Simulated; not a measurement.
# N2Nb2Cr2, r2SCANh: a self-consistent calculation at fixed positions

Program: an electronic-structure code (development build), plane waves with its own PAW datasets. The cell is strained, with displaced atoms. It was generated, and needn't be a real material.

## Input

Lengths are in Å, energies in eV and positions fractional. Keys for the starting density, mixing and convergence are left out.

```yaml
crystal:
  lattice:
    - [2.996837, 4.4e-05, -5.4e-05]
    - [4.4e-05, 2.996888, 1.2e-05]
    - [-0.000131, 2.9e-05, 7.293361]
  atoms:
    - { symbol: "N", position: [0.01064, 0.49914, 0.344913] }
    - { symbol: "N", position: [0.52652, 0.961181, 0.657785] }
    - { symbol: Nb, position: [0.935714, 0.506021, 0.676569], spin: 1.0 }
    - { symbol: Nb, position: [0.549638, 0.042363, 0.323451], spin: 1.0 }
    - { symbol: Cr, position: [0.962004, 0.473117, 0.101971], spin: 3.0 }
    - { symbol: Cr, position: [0.498167, 0.995157, 0.931813], spin: 3.0 }
kpoints:
  mp_grid: { grid: [6, 6, 3], shift: [0, 0, 0] }
magnetization:
  spin_polarized: true
scf:
  occupations: { method: methfessel_paxton, width: 0.2575 }
hamiltonian:
  pseudopotentials: { kind: paw }
  xc: r2scanh
basis:
  ecutwfc: 500
```

## Result

- Free energy: -16662.2198 eV per cell, -2777.0366 eV per atom (its zero depends on the PAW datasets)
- Energy extrapolated to zero smearing: -16662.2218 eV per cell
- Valence electrons: 64
- k-points at the start of the run: 56
- Spin: collinear
- Total spin moment of the cell: about 0.5 μB

Electrons near each atom are the smooth valence density's integral over a sphere (radii in Å: N 1.02, Nb 1.40, Cr 1.40). The spheres may overlap, only waves up to 11 Å⁻¹ are summed, and the values aren't ionic charges. The spin moments are the program's own, from other spheres that don't overlap.

| Atom | Electrons | Spin moment, μB |
|---|---|---|
| N 1 | 5.36 | -0.02 |
| N 2 | 5.31 | 0.00 |
| Nb 3 | 12.04 | -0.19 |
| Nb 4 | 12.06 | 0.22 |
| Cr 5 | 14.55 | -1.22 |
| Cr 6 | 13.96 | 1.78 |

Long-wave Fourier components of the smooth valence density, as the integral over the cell of the density times exp(-iG·r), in electrons:

| h k l | d, Å | Re | Im |
|---|---|---|---|
| 0 0 1 | 7.293 | 6.89 | -2.35 |
| 0 0 2 | 3.647 | -2.96 | -2.10 |
| 0 1 0 | 2.997 | -0.20 | -2.05 |
| 1 0 0 | 2.997 | -0.46 | 7.33 |
| 0 1 1 | 2.772 | -2.18 | 2.46 |
| 1 0 -1 | 2.772 | -1.32 | 3.25 |
| 0 1 -1 | 2.772 | 4.64 | -4.02 |
| 1 0 1 | 2.772 | -0.91 | -4.21 |
| 0 0 3 | 2.431 | 15.1 | 0.03 |
| 1 0 -2 | 2.315 | -5.46 | 13.4 |
| 0 1 2 | 2.315 | 3.27 | 15.8 |
| 0 1 -2 | 2.315 | 2.53 | -15.4 |
| 1 0 2 | 2.315 | 0.02 | -16.9 |
| 1 1 0 | 2.119 | -25.3 | -2.31 |

This state isn't known to be the ground state. A hybrid can settle in a wrong state on a partly filled d or f shell, so these values are doubtful.
